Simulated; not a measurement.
# Ag4Mg4Sb4, r2SCAN: a self-consistent calculation at fixed positions

Program: an electronic-structure code (development build), plane waves with its own PAW datasets. The cell is strained, with displaced atoms. It was generated, and needn't be a real material.

## Input

Lengths are in Å, energies in eV and positions fractional. Keys for the starting density, mixing and convergence are left out.

```yaml
crystal:
  lattice:
    - [-3.366228, 6.751652, 3.397179]
    - [3.349131, -3.350152, 6.725914]
    - [3.355578, 3.367721, 0.005561]
  atoms:
    - { symbol: Ag, position: [0.168273, 0.218325, 0.487733] }
    - { symbol: Ag, position: [0.131805, 0.712369, 0.900171] }
    - { symbol: Ag, position: [0.67338, 0.966531, 0.11098] }
    - { symbol: Ag, position: [0.658003, 0.442913, 0.669753] }
    - { symbol: Mg, position: [0.224806, 0.371303, 0.826247] }
    - { symbol: Mg, position: [0.249532, 0.881501, 0.455305] }
    - { symbol: Mg, position: [0.805803, 0.126322, 0.52434] }
    - { symbol: Mg, position: [0.757562, 0.639265, 0.082093] }
    - { symbol: Sb, position: [0.992448, 0.01396, 0.963883] }
    - { symbol: Sb, position: [0.031641, 0.494334, 0.517535] }
    - { symbol: Sb, position: [0.517626, 0.765044, 0.745687] }
    - { symbol: Sb, position: [0.495679, 0.242689, 0.211654] }
kpoints:
  mp_grid: { grid: [3, 3, 4], shift: [0.0, 0.5, 0.0] }
magnetization:
  spin_polarized: false
scf:
  occupations: { method: cold, width: 0.0415 }
  lower_state_search: "off"
hamiltonian:
  pseudopotentials: { kind: paw }
  xc: r2scan
basis:
  ecutwfc: 500
```

## Result

- Free energy: -64117.7526 eV per cell, -5343.1460 eV per atom (its zero depends on the PAW datasets)
- Energy extrapolated to zero smearing: -64117.7530 eV per cell
- Valence electrons: 176
- k-points at the start of the run: 19
- Spin: not polarised

Electrons near each atom are the smooth valence density's integral over a sphere (radii in Å: Ag 1.40, Mg 1.40, Sb 1.40). The spheres may overlap, only waves up to 11 Å⁻¹ are summed, and the values aren't ionic charges.

| Atom | Electrons |
|---|---|
| Ag 1 | 18.41 |
| Ag 2 | 18.15 |
| Ag 3 | 18.24 |
| Ag 4 | 18.03 |
| Mg 5 | 9.15 |
| Mg 6 | 8.82 |
| Mg 7 | 8.76 |
| Mg 8 | 8.70 |
| Sb 9 | 13.26 |
| Sb 10 | 13.17 |
| Sb 11 | 13.05 |
| Sb 12 | 13.10 |

Long-wave Fourier components of the smooth valence density, as the integral over the cell of the density times exp(-iG·r), in electrons:

| h k l | d, Å | Re | Im |
|---|---|---|---|
| 0 1 0 | 8.108 | 2.94 | -4.35 |
| 1 0 0 | 7.800 | 7.60 | 0.72 |
| 1 -1 0 | 6.168 | 2.76 | 4.08 |
| 1 1 0 | 5.198 | -4.00 | 4.51 |
| 1 0 1 | 4.553 | 4.67 | 22.8 |
| 0 0 1 | 4.542 | -1.38 | 18.2 |
| 1 -1 1 | 4.056 | 1.02 | 1.00 |
| 0 2 0 | 4.054 | -3.36 | 3.34 |
| 0 1 1 | 4.050 | 1.97 | 5.70 |
| 2 0 0 | 3.900 | -10.4 | -54.6 |
| 1 1 1 | 3.889 | 24.8 | 52.1 |
| 0 1 -1 | 3.881 | 29.0 | 55.3 |
| 1 -2 0 | 3.876 | 7.13 | 57.7 |
| 2 -1 0 | 3.773 | -5.26 | 7.93 |

This state isn't known to be the ground state.
